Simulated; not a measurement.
# Na4Ag2Sb2, r2SCAN: a self-consistent calculation at fixed positions

Program: an electronic-structure code (development build), plane waves with its own PAW datasets. The cell is a known structure type with other elements put in, then strained and with its atoms displaced. It was generated, and needn't be a real material.

## Input

Lengths are in Å, energies in eV and positions fractional. Keys for the starting density, mixing and convergence are left out.

```yaml
crystal:
  lattice:
    - [4.55416, 3.871325, 0.011802]
    - [4.473685, -3.775214, -0.00657]
    - [-0.003328, -0.013953, -5.875519]
  atoms:
    - { symbol: Na, position: [0.648606, 0.966901, 0.72041] }
    - { symbol: Na, position: [0.280376, 0.072168, 0.238451] }
    - { symbol: Na, position: [0.938131, 0.66415, 0.312338] }
    - { symbol: Na, position: [0.043066, 0.275784, 0.795986] }
    - { symbol: Ag, position: [0.535762, 0.519421, 0.963547] }
    - { symbol: Ag, position: [0.523825, 0.443471, 0.495903] }
    - { symbol: Sb, position: [0.220425, 0.814971, 0.712069] }
    - { symbol: Sb, position: [0.752487, 0.221276, 0.261109] }
kpoints:
  mp_grid: { grid: [3, 3, 3], shift: [0.5, 0.0, 0.5] }
magnetization:
  spin_polarized: false
scf:
  occupations: { method: fermi_dirac }
  lower_state_search: "off"
hamiltonian:
  pseudopotentials: { kind: paw }
  xc: r2scan
basis:
  ecutwfc: 500
```

## Result

- Free energy: -34162.2946 eV per cell, -4270.2868 eV per atom (its zero depends on the PAW datasets)
- Energy extrapolated to zero smearing: -34162.2944 eV per cell
- Valence electrons: 104
- k-points at the start of the run: 14
- Spin: not polarised

Electrons near each atom are the smooth valence density's integral over a sphere (radii in Å: Na 1.40, Ag 1.40, Sb 1.40). The spheres may overlap, only waves up to 11 Å⁻¹ are summed, and the values aren't ionic charges.

| Atom | Electrons |
|---|---|
| Na 1 | 8.31 |
| Na 2 | 8.26 |
| Na 3 | 8.26 |
| Na 4 | 8.28 |
| Ag 5 | 18.10 |
| Ag 6 | 18.38 |
| Sb 7 | 13.22 |
| Sb 8 | 13.52 |

Long-wave Fourier components of the smooth valence density, as the integral over the cell of the density times exp(-iG·r), in electrons:

| h k l | d, Å | Re | Im |
|---|---|---|---|
| 1 0 0 | 5.896 | -21.8 | 5.96 |
| 0 0 1 | 5.875 | -6.08 | 3.26 |
| 0 1 0 | 5.774 | -15.4 | -7.49 |
| 1 1 0 | 4.513 | 33.6 | -6.19 |
| 1 0 -1 | 4.171 | -12.4 | 3.19 |
| 1 0 1 | 4.153 | 12.8 | -3.95 |
| 0 1 1 | 4.124 | -14.8 | 2.51 |
| 0 1 -1 | 4.112 | 11.9 | -1.71 |
| 1 -1 0 | 3.823 | 6.44 | -13.0 |
| 1 1 -1 | 3.581 | -6.73 | -15.5 |
| 1 1 1 | 3.577 | 2.93 | -8.15 |
| 1 -1 -1 | 3.211 | 23.3 | 7.72 |
| 1 -1 1 | 3.197 | -13.2 | 10.5 |
| 2 0 0 | 2.948 | 8.65 | -14.6 |

This state isn't known to be the ground state.
